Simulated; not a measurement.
# Al2K2O4, r2SCAN: a self-consistent calculation at fixed positions

Program: an electronic-structure code (development build), plane waves with its own PAW datasets. The cell is strained, with displaced atoms. It was generated, and needn't be a real material.

## Input

Lengths are in Å, energies in eV and positions fractional. Keys for the starting density, mixing and convergence are left out.

```yaml
crystal:
  lattice:
    - [0.086492, 3.793216, 3.84863]
    - [3.917522, -0.024798, 3.959921]
    - [3.866662, 3.853647, 0.026061]
  atoms:
    - { symbol: Al, position: [0.143447, 0.11403, 0.137693] }
    - { symbol: Al, position: [0.912415, 0.906385, 0.85372] }
    - { symbol: K, position: [0.416226, 0.375126, 0.346522] }
    - { symbol: K, position: [0.639095, 0.645151, 0.604124] }
    - { symbol: O, position: [0.99716, 0.999795, 0.999826] }
    - { symbol: O, position: [0.511554, 0.944242, 0.997656] }
    - { symbol: O, position: [0.99737, 0.992817, 0.517177] }
    - { symbol: O, position: [0.986107, 0.503671, 0.016611] }
kpoints:
  mp_grid: { grid: [4, 4, 4], shift: [0.0, 0.0, 0.0] }
magnetization:
  spin_polarized: false
scf:
  occupations: { method: fermi_dirac }
  lower_state_search: "off"
hamiltonian:
  pseudopotentials: { kind: paw }
  xc: r2scan
basis:
  ecutwfc: 500
```

## Result

- Free energy: -6448.7746 eV per cell, -806.0968 eV per atom (its zero depends on the PAW datasets)
- Energy extrapolated to zero smearing: -6448.7746 eV per cell
- Valence electrons: 48
- k-points at the start of the run: 36
- Spin: not polarised

Electrons near each atom are the smooth valence density's integral over a sphere (radii in Å: Al 1.40, K 1.40, O 0.95). The spheres may overlap, only waves up to 11 Å⁻¹ are summed, and the values aren't ionic charges.

| Atom | Electrons |
|---|---|
| Al 1 | 5.13 |
| Al 2 | 6.54 |
| K 3 | 7.83 |
| K 4 | 7.82 |
| O 5 | 6.00 |
| O 6 | 5.89 |
| O 7 | 6.01 |
| O 8 | 5.81 |

Long-wave Fourier components of the smooth valence density, as the integral over the cell of the density times exp(-iG·r), in electrons:

| h k l | d, Å | Re | Im |
|---|---|---|---|
| 0 1 0 | 4.526 | 4.05 | 2.73 |
| 1 1 1 | 4.488 | -3.19 | -1.44 |
| 0 0 1 | 4.449 | 3.75 | -1.26 |
| 1 0 0 | 4.356 | 2.97 | 2.47 |
| 1 1 0 | 3.889 | 0.77 | -1.53 |
| 0 1 1 | 3.847 | -1.28 | 2.82 |
| 1 0 1 | 3.835 | 0.69 | 0.79 |
| 1 2 1 | 2.785 | -8.96 | -1.22 |
| 0 1 -1 | 2.761 | 9.44 | -1.72 |
| 1 1 2 | 2.729 | -9.31 | -1.80 |
| 1 -1 0 | 2.703 | 9.90 | 0.21 |
| 2 1 1 | 2.701 | -9.25 | 3.65 |
| 1 0 -1 | 2.687 | 8.87 | -2.35 |
| 1 2 0 | 2.376 | 13.8 | -3.20 |

This state isn't known to be the ground state.
